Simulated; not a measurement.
# C2B4Cs4, PBE: a self-consistent calculation at fixed positions

Program: an electronic-structure code (development build), plane waves with its own PAW datasets. The cell is a known structure type with other elements put in, at an estimated volume. It was generated, and needn't be a real material.

## Input

Lengths are in Å, energies in eV and positions fractional. Keys for the starting density, mixing and convergence are left out.

```yaml
crystal:
  lattice:
    - [5.65155, 0.0, 0.0]
    - [0.0, 5.65155, 0.0]
    - [0.0, 0.0, 9.702358]
  atoms:
    - { symbol: C, position: [0.0, 0.5, 0.2184] }
    - { symbol: C, position: [0.5, 0.0, 0.7816] }
    - { symbol: B, position: [0.2424, 0.5, 0.0501] }
    - { symbol: B, position: [0.5, 0.7576, 0.9499] }
    - { symbol: B, position: [0.7576, 0.5, 0.0501] }
    - { symbol: B, position: [0.5, 0.2424, 0.9499] }
    - { symbol: Cs, position: [0.0, 0.0, 0.5] }
    - { symbol: Cs, position: [0.5, 0.5, 0.5] }
    - { symbol: Cs, position: [0.5, 0.0, 0.2113] }
    - { symbol: Cs, position: [0.0, 0.5, 0.7887] }
kpoints:
  mp_grid: { grid: [3, 3, 2], shift: [0.0, 0.0, 0.5] }
magnetization:
  spin_polarized: false
scf:
  occupations: { method: fermi_dirac, width: 0.0594 }
  lower_state_search: "off"
hamiltonian:
  pseudopotentials: { kind: paw }
  xc: pbe
basis:
  ecutwfc: 420
```

## Result

- Free energy: -23790.8121 eV per cell, -2379.0812 eV per atom (its zero depends on the PAW datasets)
- Energy extrapolated to zero smearing: -23790.7813 eV per cell
- Valence electrons: 56
- k-points at the start of the run: 3
- Spin: not polarised

Electrons near each atom are the smooth valence density's integral over a sphere (radii in Å: C 1.06, B 1.15, Cs 1.40). The spheres may overlap, only waves up to 11 Å⁻¹ are summed, and the values aren't ionic charges.

| Atom | Electrons |
|---|---|
| C 1 | 3.14 |
| C 2 | 3.14 |
| B 3 | 2.17 |
| B 4 | 2.17 |
| B 5 | 2.17 |
| B 6 | 2.17 |
| Cs 7 | 6.69 |
| Cs 8 | 6.69 |
| Cs 9 | 6.71 |
| Cs 10 | 6.71 |

Long-wave Fourier components of the smooth valence density, as its integral over the cell times exp(-iG·r), in electrons:

| h k l | d, Å | Re | Im |
|---|---|---|---|
| 0 0 1 | 9.702 | 0.43 | 0.00 |
| 0 1 0 | 5.652 | -4.49 | 0.00 |
| 1 0 0 | 5.652 | -4.49 | 0.00 |
| 0 1 1 | 4.883 | -3.94 | -2.91 |
| 0 1 -1 | 4.883 | -3.94 | 2.91 |
| 1 0 1 | 4.883 | -3.94 | 2.91 |
| 1 0 -1 | 4.883 | -3.94 | -2.91 |
| 0 0 2 | 4.851 | 1.90 | 0.00 |
| 1 1 0 | 3.996 | -6.48 | 0.00 |
| 1 -1 0 | 3.996 | -6.48 | 0.00 |
| 1 1 1 | 3.695 | -11.6 | 0.00 |
| 1 1 -1 | 3.695 | -11.6 | 0.00 |
| 1 -1 1 | 3.695 | -11.6 | 0.00 |
| 1 -1 -1 | 3.695 | -11.6 | 0.00 |

This state isn't known to be the ground state.
